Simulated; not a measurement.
# Sm4Rh4Al4, a composed functional: a self-consistent calculation at fixed positions

Program: an electronic-structure code (development build), plane waves with its own PAW datasets. The cell is a known structure type with other elements put in, then strained and with its atoms displaced. It was generated, and needn't be a real material.

## Input

Lengths are in Å, energies in eV and positions fractional. Keys for the starting density, mixing and convergence are left out.

```yaml
crystal:
  lattice:
    - [7.080118, 0.074692, -0.039125]
    - [0.045582, 4.442234, -0.008169]
    - [-0.045676, -0.015627, 8.105147]
  atoms:
    - { symbol: Sm, position: [0.063722, 0.269927, 0.664157] }
    - { symbol: Sm, position: [0.501666, 0.71233, 0.159911] }
    - { symbol: Sm, position: [0.522059, 0.300718, 0.803954] }
    - { symbol: Sm, position: [0.974097, 0.757464, 0.290953] }
    - { symbol: Rh, position: [0.268895, 0.399258, 0.367332] }
    - { symbol: Rh, position: [0.215291, 0.766936, 0.854749] }
    - { symbol: Rh, position: [0.770671, 0.187777, 0.106987] }
    - { symbol: Rh, position: [0.738609, 0.724671, 0.643716] }
    - { symbol: Al, position: [0.139117, 0.221103, 0.051101] }
    - { symbol: Al, position: [0.349438, 0.698419, 0.544953] }
    - { symbol: Al, position: [0.62767, 0.26242, 0.417914] }
    - { symbol: Al, position: [0.896649, 0.763373, 0.923101] }
kpoints:
  mp_grid: { grid: [3, 4, 3], shift: [0.0, 0.5, 0.0] }
magnetization:
  spin_polarized: false
scf:
  occupations: { method: fermi_dirac }
  lower_state_search: standard
hamiltonian:
  pseudopotentials: { kind: paw }
  xc: { exchange: r2scan, correlation: pbesol }
basis:
  ecutwfc: 500
```

## Result

- Free energy: -60925.5324 eV per cell, -5077.1277 eV per atom (its zero depends on the PAW datasets)
- Energy extrapolated to zero smearing: -60925.1820 eV per cell
- Valence electrons: 144
- k-points at the start of the run: 18
- Spin: not polarised

Electrons near each atom are the smooth valence density's integral over a sphere (radii in Å: Sm 1.40, Rh 1.40, Al 1.40). The spheres may overlap, only waves up to 11 Å⁻¹ are summed, and the values aren't ionic charges.

| Atom | Electrons |
|---|---|
| Sm 1 | 13.79 |
| Sm 2 | 13.78 |
| Sm 3 | 13.77 |
| Sm 4 | 13.82 |
| Rh 5 | 16.66 |
| Rh 6 | 16.44 |
| Rh 7 | 16.38 |
| Rh 8 | 16.25 |
| Al 9 | 2.08 |
| Al 10 | 2.77 |
| Al 11 | 2.00 |
| Al 12 | 2.37 |

Long-wave Fourier components of the smooth valence density, as its integral over the cell times exp(-iG·r), in electrons:

| h k l | d, Å | Re | Im |
|---|---|---|---|
| 0 0 1 | 8.105 | 3.11 | 3.12 |
| 1 0 0 | 7.079 | 1.66 | -1.39 |
| 1 0 -1 | 5.361 | -13.4 | 6.79 |
| 1 0 1 | 5.302 | -7.45 | 5.16 |
| 0 1 0 | 4.441 | -14.1 | 6.77 |
| 0 0 2 | 4.052 | -29.5 | -6.52 |
| 0 1 -1 | 3.901 | 9.00 | -0.77 |
| 0 1 1 | 3.889 | 14.9 | 1.93 |
| 1 1 0 | 3.798 | 7.42 | 14.0 |
| 1 -1 0 | 3.728 | 7.94 | 9.89 |
| 2 0 0 | 3.539 | -11.1 | -7.90 |
| 1 0 -2 | 3.534 | -41.2 | 2.76 |
| 1 0 2 | 3.500 | 39.3 | 2.69 |
| 1 1 -1 | 3.451 | 19.7 | 1.04 |

This state isn't known to be the ground state.
